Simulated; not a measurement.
# YHRb2O6, PBE0: a self-consistent calculation at fixed positions

Program: an electronic-structure code (development build), plane waves with its own PAW datasets. The cell is a known structure type with other elements put in, then strained and with its atoms displaced. It was generated, and needn't be a real material.

## Input

Lengths are in Å, energies in eV and positions fractional. Keys for the starting density, mixing and convergence are left out.

```yaml
crystal:
  lattice:
    - [-0.122191, 4.184139, 4.208011]
    - [4.002266, 0.044542, 4.041278]
    - [4.152576, 4.167716, -0.105768]
  atoms:
    - { symbol: "Y", position: [0.95727, 0.005696, 0.009876] }
    - { symbol: H, position: [0.491168, 0.521336, 0.522663] }
    - { symbol: Rb, position: [0.285046, 0.258539, 0.29243] }
    - { symbol: Rb, position: [0.788021, 0.741332, 0.747279] }
    - { symbol: O, position: [0.790012, 0.237233, 0.241181] }
    - { symbol: O, position: [0.272172, 0.73742, 0.284071] }
    - { symbol: O, position: [0.264979, 0.740538, 0.70779] }
    - { symbol: O, position: [0.73701, 0.200672, 0.727673] }
    - { symbol: O, position: [0.29799, 0.179173, 0.774616] }
    - { symbol: O, position: [0.751781, 0.722551, 0.282596] }
kpoints:
  mp_grid: { grid: [2, 2, 2], shift: [0, 0, 0] }
magnetization:
  spin_polarized: false
scf:
  occupations: { method: fermi_dirac, width: 0.089 }
hamiltonian:
  pseudopotentials: { kind: paw }
  xc: pbe0
basis:
  ecutwfc: 420
```

## Result

The hybrid ran on the mesh above. Its free energy and density were then corrected to a 4×4×4 mesh, by adding the change that a PBE run showed between the two meshes.

- Free energy: -13792.1240 eV per cell, -1379.2124 eV per atom (its zero depends on the PAW datasets)
- Valence electrons: 66
- k-points at the start of the run: 8
- Spin: not polarised

Electrons near each atom are the smooth valence density's integral over a sphere (radii in Å: Y 1.40, H 0.66, Rb 1.40, O 0.95). The spheres may overlap, only waves up to 11 Å⁻¹ are summed, and the values aren't ionic charges.

| Atom | Electrons |
|---|---|
| Y 1 | 9.48 |
| H 2 | 0.29 |
| Rb 3 | 7.53 |
| Rb 4 | 7.57 |
| O 5 | 5.49 |
| O 6 | 5.31 |
| O 7 | 5.36 |
| O 8 | 5.44 |
| O 9 | 5.35 |
| O 10 | 5.44 |

Long-wave Fourier components of the smooth valence density, as its integral over the cell times exp(-iG·r), in electrons:

| h k l | d, Å | Re | Im |
|---|---|---|---|
| 1 0 0 | 4.915 | 5.11 | 2.27 |
| 0 0 1 | 4.890 | 2.01 | -0.26 |
| 1 1 1 | 4.726 | 3.18 | -0.04 |
| 0 1 0 | 4.659 | 9.02 | 0.48 |
| 1 1 0 | 4.170 | 6.05 | 3.25 |
| 1 0 1 | 4.153 | 6.72 | 2.51 |
| 0 1 1 | 4.132 | 6.12 | 0.98 |
| 1 0 -1 | 3.036 | 5.71 | 3.78 |
| 2 1 1 | 2.965 | 4.07 | -2.47 |
| 1 1 2 | 2.940 | 5.20 | -7.40 |
| 0 1 -1 | 2.921 | 6.23 | -5.63 |
| 1 -1 0 | 2.918 | 3.84 | 0.05 |
| 1 2 1 | 2.844 | 2.68 | -3.16 |
| 2 1 0 | 2.567 | 3.45 | 1.73 |

This state isn't known to be the ground state.
